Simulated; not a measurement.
# N6Ge2, PBE0: a self-consistent calculation at fixed positions

Program: an electronic-structure code (development build), plane waves with its own PAW datasets. The cell is a known structure type with other elements put in, at an estimated volume. It was generated, and needn't be a real material.

## Input

Lengths are in Å, energies in eV and positions fractional. Keys for the starting density, mixing and convergence are left out.

```yaml
crystal:
  lattice:
    - [-2.641283, 2.641283, 3.065483]
    - [2.641283, -2.641283, 3.065483]
    - [2.641283, 2.641283, -3.065483]
  atoms:
    - { symbol: "N", position: [0.63594, 0.13594, 0.77188] }
    - { symbol: "N", position: [0.13594, 0.36406, 0.5] }
    - { symbol: "N", position: [0.36406, 0.86406, 0.22812] }
    - { symbol: "N", position: [0.86406, 0.63594, 0.5] }
    - { symbol: Ge, position: [0.0, 0.0, 0.0] }
    - { symbol: Ge, position: [0.5, 0.5, 0.0] }
    - { symbol: "N", position: [0.25, 0.25, 0.0] }
    - { symbol: "N", position: [0.75, 0.75, 0.0] }
kpoints:
  mp_grid: { grid: [3, 3, 3], shift: [0, 0, 0] }
magnetization:
  spin_polarized: false
scf:
  occupations: { method: gaussian, width: 0.013 }
hamiltonian:
  pseudopotentials: { kind: paw }
  xc: pbe0
basis:
  ecutwfc: 420
```

## Result

The hybrid ran on the mesh above. Its free energy and density were then corrected to a 5×5×5 mesh, by adding the change that a PBE run showed between the two meshes.

- Free energy: -10868.3617 eV per cell, -1358.5452 eV per atom (its zero depends on the PAW datasets)
- Valence electrons: 58
- k-points at the start of the run: 6
- Spin: not polarised

Electrons near each atom are the smooth valence density's integral over a sphere (radii in Å: N 1.02, Ge 1.40). The spheres may overlap, only waves up to 11 Å⁻¹ are summed, and the values aren't ionic charges.

| Atom | Electrons |
|---|---|
| N 1 | 4.45 |
| N 2 | 4.45 |
| N 3 | 4.45 |
| N 4 | 4.45 |
| Ge 5 | 15.95 |
| Ge 6 | 15.95 |
| N 7 | 5.57 |
| N 8 | 5.57 |

Long-wave Fourier components of the smooth valence density, as its integral over the cell times exp(-iG·r), in electrons:

| h k l | d, Å | Re | Im |
|---|---|---|---|
| 0 0 1 | 3.735 | 22.6 | 0.00 |
| 1 -1 0 | 3.735 | 22.6 | 0.00 |
| 1 1 -1 | 3.066 | 25.4 | 0.00 |
| 1 -1 -1 | 2.641 | 22.4 | 0.00 |
| 1 -1 1 | 2.641 | 22.4 | 0.00 |
| 1 1 -2 | 2.370 | 6.79 | 0.00 |
| 2 0 -1 | 2.370 | 6.79 | 0.00 |
| 0 2 -1 | 2.370 | 6.79 | 0.00 |
| 1 1 0 | 2.370 | 6.79 | 0.00 |
| 2 -1 -1 | 2.204 | -6.86 | 0.00 |
| 0 1 1 | 2.204 | 6.86 | 0.00 |
| 0 1 -2 | 2.204 | -6.86 | 0.00 |
| 1 0 1 | 2.204 | -6.86 | 0.00 |
| 1 0 -2 | 2.204 | 6.86 | 0.00 |

This state isn't known to be the ground state.
